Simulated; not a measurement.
# Li2Se2H2, r2SCAN with spin-orbit coupling: a self-consistent calculation at fixed positions

Program: an electronic-structure code (development build), plane waves with its own PAW datasets. The cell is a known structure type with other elements put in, then strained and with its atoms displaced. It was generated, and needn't be a real material.

## Input

Lengths are in Å, energies in eV and positions fractional. Keys for the starting density, mixing and convergence are left out.

```yaml
crystal:
  lattice:
    - [-6.519132, -0.025512, -0.074979]
    - [0.02194, -2.952378, 2.980205]
    - [0.04522, 2.895401, 2.922158]
  atoms:
    - { symbol: Li, position: [0.514497, 0.494283, 0.494103] }
    - { symbol: Li, position: [0.992313, 0.494509, 0.506086] }
    - { symbol: Se, position: [0.232973, 0.473177, 0.003701] }
    - { symbol: Se, position: [0.746517, 0.992855, 0.478924] }
    - { symbol: H, position: [0.748632, 0.993569, 0.134634] }
    - { symbol: H, position: [0.254204, 0.112781, 0.96643] }
kpoints:
  mp_grid: { grid: [3, 4, 5], shift: [0.5, 0.5, 0.0] }
magnetization:
  noncollinear: true
  spin_orbit: true
scf:
  occupations: { method: methfessel_paxton, width: 0.193 }
hamiltonian:
  pseudopotentials: { kind: paw_fr }
  xc: r2scan
basis:
  ecutwfc: 500
```

## Result

- Free energy: -11396.1607 eV per cell, -1899.3601 eV per atom (its zero depends on the PAW datasets)
- Energy extrapolated to zero smearing: -11396.1607 eV per cell
- Valence electrons: 40
- k-points at the start of the run: 30
- Spin: spinor wavefunctions, with every site's spin moment under 0.01 μB

Electrons near each atom are the smooth valence density's integral over a sphere (radii in Å: Li 1.40, Se 1.40, H 0.66). The spheres may overlap, only waves up to 11 Å⁻¹ are summed, and the values aren't ionic charges.

| Atom | Electrons |
|---|---|
| Li 1 | 2.61 |
| Li 2 | 2.70 |
| Se 3 | 15.19 |
| Se 4 | 15.32 |
| H 5 | 0.74 |
| H 6 | 0.65 |

Long-wave Fourier components of the smooth valence density, as its integral over the cell times exp(-iG·r), in electrons:

| h k l | d, Å | Re | Im |
|---|---|---|---|
| 1 0 0 | 6.518 | 1.23 | 0.40 |
| 0 1 0 | 4.195 | -2.90 | -2.25 |
| 0 0 1 | 4.113 | -3.08 | -2.44 |
| 1 -1 0 | 3.544 | 1.48 | 24.0 |
| 1 0 -1 | 3.513 | -0.50 | -24.5 |
| 1 1 0 | 3.511 | -4.61 | 23.4 |
| 1 0 1 | 3.444 | 3.48 | -23.9 |
| 2 0 0 | 3.259 | -20.1 | -3.06 |
| 0 1 1 | 2.950 | -16.9 | -4.16 |
| 0 1 -1 | 2.923 | -17.0 | -0.98 |
| 1 -1 -1 | 2.711 | -1.32 | 0.41 |
| 1 1 -1 | 2.676 | -4.57 | -0.07 |
| 1 1 1 | 2.665 | -0.39 | -0.10 |
| 1 -1 1 | 2.659 | 2.88 | 0.12 |

This state isn't known to be the ground state.
